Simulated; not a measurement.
# Bi4FeS7Se, a composed functional: a self-consistent calculation at fixed positions

Program: an electronic-structure code (development build), plane waves with its own PAW datasets. The cell is a crystal's, with a point defect. It was generated, and needn't be a real material.

## Input

Lengths are in Å, energies in eV and positions fractional. Keys for the starting density, mixing and convergence are left out.

```yaml
crystal:
  lattice:
    - [0.093241, 4.253345, -0.001641]
    - [6.467465, -1.976732, -0.057938]
    - [3.102565, 0.073722, -11.920544]
  atoms:
    - { symbol: Bi, position: [0.16373, 0.223674, 0.074029] }
    - { symbol: Bi, position: [0.89511, 0.774835, 0.936376] }
    - { symbol: Bi, position: [0.318491, 0.649246, 0.322482] }
    - { symbol: Bi, position: [0.664075, 0.356929, 0.671149] }
    - { symbol: Fe, position: [0.985968, 0.004705, 0.517837] }
    - { symbol: S, position: [0.987559, 0.95665, 0.310482] }
    - { symbol: S, position: [0.054641, 0.040277, 0.682844] }
    - { symbol: S, position: [0.2664, 0.551189, 0.866846] }
    - { symbol: S, position: [0.742211, 0.479626, 0.156784] }
    - { symbol: S, position: [0.344123, 0.700815, 0.548536] }
    - { symbol: S, position: [0.655163, 0.291533, 0.449861] }
    - { symbol: S, position: [0.450237, 0.981142, 0.00995] }
    - { symbol: Se, position: [0.385693, 0.791844, 0.716866] }
kpoints:
  mp_grid: { grid: [5, 3, 2], shift: [0.0, 0.5, 0.0] }
magnetization:
  spin_polarized: false
scf:
  occupations: { method: fermi_dirac }
  lower_state_search: "off"
hamiltonian:
  pseudopotentials: { kind: paw }
  xc: { exchange: r2scan, correlation: pbe }
basis:
  ecutwfc: 500
```

## Result

- Free energy: -65938.3115 eV per cell, -5072.1778 eV per atom (its zero depends on the PAW datasets)
- Energy extrapolated to zero smearing: -65938.2301 eV per cell
- Valence electrons: 134
- k-points at the start of the run: 16
- Spin: not polarised

Electrons near each atom are the smooth valence density's integral over a sphere (radii in Å: Bi 1.40, Fe 1.40, S 1.32, Se 1.40). The spheres may overlap, only waves up to 11 Å⁻¹ are summed, and the values aren't ionic charges.

| Atom | Electrons |
|---|---|
| Bi 1 | 12.57 |
| Bi 2 | 12.59 |
| Bi 3 | 12.49 |
| Bi 4 | 12.55 |
| Fe 5 | 15.28 |
| S 6 | 5.17 |
| S 7 | 5.45 |
| S 8 | 5.55 |
| S 9 | 5.13 |
| S 10 | 5.28 |
| S 11 | 5.12 |
| S 12 | 5.35 |
| Se 13 | 15.40 |

Long-wave Fourier components of the smooth valence density, as its integral over the cell times exp(-iG·r), in electrons:

| h k l | d, Å | Re | Im |
|---|---|---|---|
| 0 0 1 | 11.892 | -8.61 | 14.7 |
| 0 1 0 | 6.285 | 9.22 | 15.3 |
| 0 1 1 | 6.272 | -15.1 | 4.69 |
| 0 0 2 | 5.946 | 6.31 | -11.1 |
| 0 1 -1 | 5.041 | 1.35 | -5.36 |
| 0 1 2 | 5.021 | -5.95 | -16.5 |
| 1 0 0 | 4.080 | 6.14 | -12.2 |
| 1 -1 0 | 3.974 | 8.38 | 2.89 |
| 0 0 3 | 3.964 | 19.5 | -4.10 |
| 1 0 1 | 3.964 | -2.36 | -10.6 |
| 1 -1 -1 | 3.866 | -0.02 | 3.40 |
| 0 1 -2 | 3.848 | 38.3 | -6.23 |
| 0 1 3 | 3.833 | -20.8 | 8.17 |
| 1 0 -1 | 3.763 | 6.73 | 5.15 |

This state isn't known to be the ground state.
